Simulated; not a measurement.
# Dy2C4Ni2, PBE +U: a self-consistent calculation at fixed positions

Program: an electronic-structure code (development build), plane waves with its own PAW datasets. The cell matches entry 1540777 of the Crystallography Open Database, at 0.992 times its volume per atom.

## Input

Lengths are in Å, energies in eV and positions fractional. Keys for the starting density, mixing and convergence are left out.

```yaml
crystal:
  lattice:
    - [-3.54285744, 0.0, 0.0]
    - [0.0, -4.47844311, 6.00251016]
    - [0.0, 2.23922155, 3.00125508]
  atoms:
    - { symbol: Dy, position: [0.0, 0.0, 0.0] }
    - { symbol: Dy, position: [0.0, 0.5, 0.0] }
    - { symbol: C, position: [0.5, 0.0725, 0.453] }
    - { symbol: C, position: [0.5, 0.5725, 0.453] }
    - { symbol: C, position: [0.5, 0.2265, 0.145] }
    - { symbol: C, position: [0.5, 0.7265, 0.145] }
    - { symbol: Ni, position: [0.5, 0.311, 0.622] }
    - { symbol: Ni, position: [0.5, 0.811, 0.622] }
kpoints:
  mp_grid: { grid: [5, 3, 5], shift: [0.0, 0.0, 0.0] }
magnetization:
  spin_polarized: true
scf:
  occupations: { method: fermi_dirac, width: 0.0683 }
hamiltonian:
  pseudopotentials: { kind: paw }
  xc: pbe
  hubbard:
    projectors: atomic
    sites:
      - { species: Dy, l: f, u_eff: 6.22 }
      - { species: Ni, l: d, u_eff: 6.77 }
basis:
  ecutwfc: 420
```

## Result

- Free energy: -33889.8387 eV per cell, -4236.2298 eV per atom (its zero depends on the PAW datasets)
- Energy extrapolated to zero smearing: -33889.8161 eV per cell
- Valence electrons: 92
- k-points at the start of the run: 24
- Spin: collinear
- Total spin moment of the cell: about 10.2 μB

Electrons near each atom are the smooth valence density's integral over a sphere (radii in Å: Dy 1.40, C 1.06, Ni 1.38). The spheres may overlap, only waves up to 11 Å⁻¹ are summed, and the values aren't ionic charges. The spin moments are the program's own, from other spheres that don't overlap.

| Atom | Electrons | Spin moment, μB |
|---|---|---|
| Dy 1 | 17.80 | 5.00 |
| Dy 2 | 17.80 | 5.00 |
| C 3 | 4.24 | -0.01 |
| C 4 | 4.24 | -0.01 |
| C 5 | 4.24 | -0.01 |
| C 6 | 4.24 | -0.01 |
| Ni 7 | 18.65 | 0.01 |
| Ni 8 | 18.65 | 0.01 |

Long-wave Fourier components of the smooth valence density, as its integral over the cell times exp(-iG·r), in electrons:

| h k l | d, Å | Re | Im |
|---|---|---|---|
| 0 2 0 | 3.590 | 4.90 | 14.7 |
| 0 0 1 | 3.590 | 4.89 | 14.7 |
| 1 0 0 | 3.543 | -12.3 | 0.00 |
| 0 2 1 | 3.001 | 18.2 | -22.1 |
| 1 2 0 | 2.522 | 40.9 | -13.2 |
| 1 -2 0 | 2.522 | 40.9 | 13.2 |
| 1 0 1 | 2.522 | 40.9 | -13.2 |
| 1 0 -1 | 2.522 | 40.9 | 13.2 |
| 1 2 1 | 2.290 | 24.2 | 19.6 |
| 1 -2 -1 | 2.290 | 24.2 | -19.6 |
| 0 2 -1 | 2.239 | 40.0 | 0.00 |
| 1 2 -1 | 1.893 | -2.69 | 0.00 |
| 1 -2 1 | 1.893 | -2.69 | 0.00 |
| 0 4 1 | 1.827 | 29.6 | 15.8 |

This state isn't known to be the ground state. An open f shell has many self-consistent states, and a run often ends in a higher one.
